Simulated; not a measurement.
# Dy2Co2As2O2, PBE: a self-consistent calculation at fixed positions

Program: an electronic-structure code (development build), plane waves with its own PAW datasets. The cell is a known structure type with other elements put in, then strained and with its atoms displaced. It was generated, and needn't be a real material.

## Input

Lengths are in Å, energies in eV and positions fractional. Keys for the starting density, mixing and convergence are left out.

```yaml
crystal:
  lattice:
    - [4.017747, 0.08879, -0.045936]
    - [0.08879, 4.055344, -0.033701]
    - [-0.09185, -0.067386, 7.958337]
  atoms:
    - { symbol: Dy, position: [0.203806, 0.243978, 0.175603] }
    - { symbol: Dy, position: [0.747645, 0.761277, 0.848172] }
    - { symbol: Co, position: [0.689212, 0.250748, 0.489957] }
    - { symbol: Co, position: [0.18506, 0.777729, 0.500289] }
    - { symbol: As, position: [0.2568, 0.293536, 0.677272] }
    - { symbol: As, position: [0.707257, 0.721919, 0.331341] }
    - { symbol: O, position: [0.78886, 0.224957, 0.019156] }
    - { symbol: O, position: [0.239464, 0.732071, 0.044161] }
kpoints:
  mp_grid: { grid: [5, 5, 3], shift: [0.0, 0.0, 0.0] }
magnetization:
  spin_polarized: false
scf:
  occupations: { method: fermi_dirac }
  lower_state_search: "off"
hamiltonian:
  pseudopotentials: { kind: paw }
  xc: pbe
basis:
  ecutwfc: 420
```

## Result

- Free energy: -42309.7583 eV per cell, -5288.7198 eV per atom (its zero depends on the PAW datasets)
- Energy extrapolated to zero smearing: -42308.9877 eV per cell
- Valence electrons: 116
- k-points at the start of the run: 38
- Spin: not polarised

Electrons near each atom are the smooth valence density's integral over a sphere (radii in Å: Dy 1.40, Co 1.39, As 1.40, O 0.95). The spheres may overlap, only waves up to 11 Å⁻¹ are summed, and the values aren't ionic charges.

| Atom | Electrons |
|---|---|
| Dy 1 | 18.06 |
| Dy 2 | 17.79 |
| Co 3 | 16.72 |
| Co 4 | 16.66 |
| As 5 | 14.15 |
| As 6 | 14.23 |
| O 7 | 5.65 |
| O 8 | 5.59 |

Long-wave Fourier components of the smooth valence density, as its integral over the cell times exp(-iG·r), in electrons:

| h k l | d, Å | Re | Im |
|---|---|---|---|
| 0 0 1 | 7.956 | -15.1 | -4.37 |
| 0 1 0 | 4.052 | -1.02 | 0.01 |
| 1 0 0 | 4.014 | 2.40 | 0.18 |
| 0 0 2 | 3.978 | 10.6 | 0.53 |
| 0 1 -1 | 3.634 | 6.17 | 1.83 |
| 1 0 -1 | 3.616 | 8.87 | 3.18 |
| 0 1 1 | 3.587 | -4.04 | 0.61 |
| 1 0 1 | 3.552 | 0.29 | 0.10 |
| 1 1 0 | 2.916 | -9.93 | 3.43 |
| 0 1 -2 | 2.862 | 38.3 | 2.23 |
| 1 0 -2 | 2.858 | 40.5 | 10.3 |
| 0 1 2 | 2.816 | -29.4 | 4.45 |
| 1 0 2 | 2.794 | -37.5 | -1.41 |
| 1 -1 0 | 2.791 | 12.8 | -2.31 |

This state isn't known to be the ground state.
